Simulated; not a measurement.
# CdTeBe2B, a composed functional: a self-consistent calculation at fixed positions

Program: an electronic-structure code (development build), plane waves with its own PAW datasets. The cell is a stack of two films. It was generated, and needn't be a real material.

## Input

Lengths are in Å, energies in eV and positions fractional. Keys for the starting density, mixing and convergence are left out.

```yaml
crystal:
  lattice:
    - [3.869355, -0.011189, -0.030314]
    - [1.944367, -3.342305, -0.045327]
    - [-0.059129, 0.067952, 7.674548]
  atoms:
    - { symbol: Cd, position: [0.043579, 0.824657, 0.463298] }
    - { symbol: Te, position: [0.388365, 0.121643, 0.158936] }
    - { symbol: Be, position: [0.611396, 0.814316, 0.853572] }
    - { symbol: Be, position: [0.992368, 0.216158, 0.745367] }
    - { symbol: B, position: [0.262822, 0.503469, 0.79123] }
kpoints:
  mp_grid: { grid: [5, 5, 3], shift: [0.5, 0.0, 0.0] }
magnetization:
  spin_polarized: false
scf:
  occupations: { method: fermi_dirac, width: 0.052 }
  lower_state_search: "off"
hamiltonian:
  pseudopotentials: { kind: paw }
  xc: { exchange: r2scan, correlation: pbe }
basis:
  ecutwfc: 500
```

## Result

- Free energy: -15602.7988 eV per cell, -3120.5598 eV per atom (its zero depends on the PAW datasets)
- Energy extrapolated to zero smearing: -15602.7882 eV per cell
- Valence electrons: 43
- k-points at the start of the run: 38
- Spin: not polarised

Electrons near each atom are the smooth valence density's integral over a sphere (radii in Å: Cd 1.40, Te 1.40, Be 1.31, B 1.15). The spheres may overlap, only waves up to 11 Å⁻¹ are summed, and the values aren't ionic charges.

| Atom | Electrons |
|---|---|
| Cd 1 | 18.57 |
| Te 2 | 13.99 |
| Be 3 | 1.74 |
| Be 4 | 1.87 |
| B 5 | 2.46 |

Long-wave Fourier components of the smooth valence density, as its integral over the cell times exp(-iG·r), in electrons:

| h k l | d, Å | Re | Im |
|---|---|---|---|
| 0 0 1 | 7.673 | -8.58 | -11.0 |
| 0 0 2 | 3.837 | 6.27 | -1.74 |
| 1 1 0 | 3.355 | -0.78 | 11.8 |
| 1 0 0 | 3.339 | 6.08 | -11.6 |
| 0 1 0 | 3.336 | 12.7 | 5.73 |
| 1 1 -1 | 3.100 | -16.7 | -15.1 |
| 0 1 -1 | 3.080 | 0.12 | -6.79 |
| 1 0 -1 | 3.067 | -12.1 | -3.11 |
| 1 0 1 | 3.057 | -21.9 | 3.39 |
| 1 1 1 | 3.049 | -12.1 | -3.53 |
| 0 1 1 | 3.040 | -5.17 | -23.1 |
| 0 0 3 | 2.558 | -18.1 | -9.68 |
| 1 1 -2 | 2.554 | 14.3 | -3.45 |
| 0 1 -2 | 2.540 | 13.2 | 15.2 |

This state isn't known to be the ground state.
